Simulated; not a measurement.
# Sb2Na2TiO, PBE +U: a self-consistent calculation at fixed positions

Program: an electronic-structure code (development build), plane waves with its own PAW datasets. The cell is a crystal's, with a point defect. It was generated, and needn't be a real material.

## Input

Lengths are in Å, energies in eV and positions fractional. Keys for the starting density, mixing and convergence are left out.

```yaml
crystal:
  lattice:
    - [0.001053, 4.151898, 0.00181]
    - [4.166857, 0.001053, -0.002559]
    - [2.089056, 2.072866, -8.295128]
  atoms:
    - { symbol: Sb, position: [0.097779, 0.122725, 0.740513] }
    - { symbol: Sb, position: [0.839779, 0.895448, 0.23381] }
    - { symbol: Na, position: [0.350764, 0.335027, 0.358705] }
    - { symbol: Na, position: [0.710721, 0.688823, 0.614492] }
    - { symbol: Ti, position: [0.040799, 0.452693, 0.003563] }
    - { symbol: O, position: [0.492289, 0.56546, 0.972471] }
kpoints:
  mp_grid: { grid: [5, 5, 2], shift: [0.5, 0.5, 0.5] }
magnetization:
  spin_polarized: true
scf:
  occupations: { method: fermi_dirac }
hamiltonian:
  pseudopotentials: { kind: paw }
  xc: pbe
  hubbard:
    projectors: all-electron-ortho-atomic
    sites: [{ species: Ti, l: d, u_eff: 6.05 }]
total_charge: 1
basis:
  ecutwfc: 420
```

## Result

- Free energy: -19011.8687 eV per cell, -3168.6448 eV per atom (its zero depends on the PAW datasets)
- Energy extrapolated to zero smearing: -19011.8155 eV per cell
- Valence electrons: 65
- k-points at the start of the run: 25
- Spin: collinear
- Total spin moment of the cell: about 0.0 μB

Electrons near each atom are the smooth valence density's integral over a sphere (radii in Å: Sb 1.40, Na 1.40, Ti 1.40, O 0.95). The spheres may overlap, only waves up to 11 Å⁻¹ are summed, and the values aren't ionic charges. The spin moments are the program's own, from other spheres that don't overlap.

| Atom | Electrons | Spin moment, μB |
|---|---|---|
| Sb 1 | 12.91 | -0.12 |
| Sb 2 | 13.04 | -0.15 |
| Na 3 | 8.29 | -0.02 |
| Na 4 | 8.28 | -0.01 |
| Ti 5 | 10.75 | 0.47 |
| O 6 | 5.55 | -0.06 |

Eigenvalues of the Hubbard occupation matrices (spin up; spin down):

- Ti 5 3d: 0.04 0.13 0.14 0.30 0.84; 0.04 0.10 0.11 0.24 0.26

Long-wave Fourier components of the smooth valence density, as its integral over the cell times exp(-iG·r), in electrons:

| h k l | d, Å | Re | Im |
|---|---|---|---|
| 0 0 1 | 8.295 | 5.59 | -0.20 |
| 0 0 2 | 4.147 | -8.62 | -2.24 |
| 0 1 1 | 4.043 | -3.72 | -0.85 |
| 0 1 0 | 4.040 | -3.08 | -0.88 |
| 1 0 0 | 4.029 | 11.6 | 1.70 |
| 1 0 1 | 4.027 | 13.4 | 1.35 |
| 0 1 2 | 3.330 | -13.5 | -1.91 |
| 0 1 -1 | 3.326 | -10.4 | -0.19 |
| 1 0 -1 | 3.322 | 1.71 | -6.35 |
| 1 0 2 | 3.319 | 3.78 | -8.97 |
| 1 1 1 | 2.942 | 27.2 | 0.43 |
| 1 -1 0 | 2.940 | 27.8 | 8.52 |
| 1 1 2 | 2.773 | -12.2 | 0.88 |
| 1 -1 -1 | 2.773 | -11.9 | 6.29 |

This state isn't known to be the ground state.
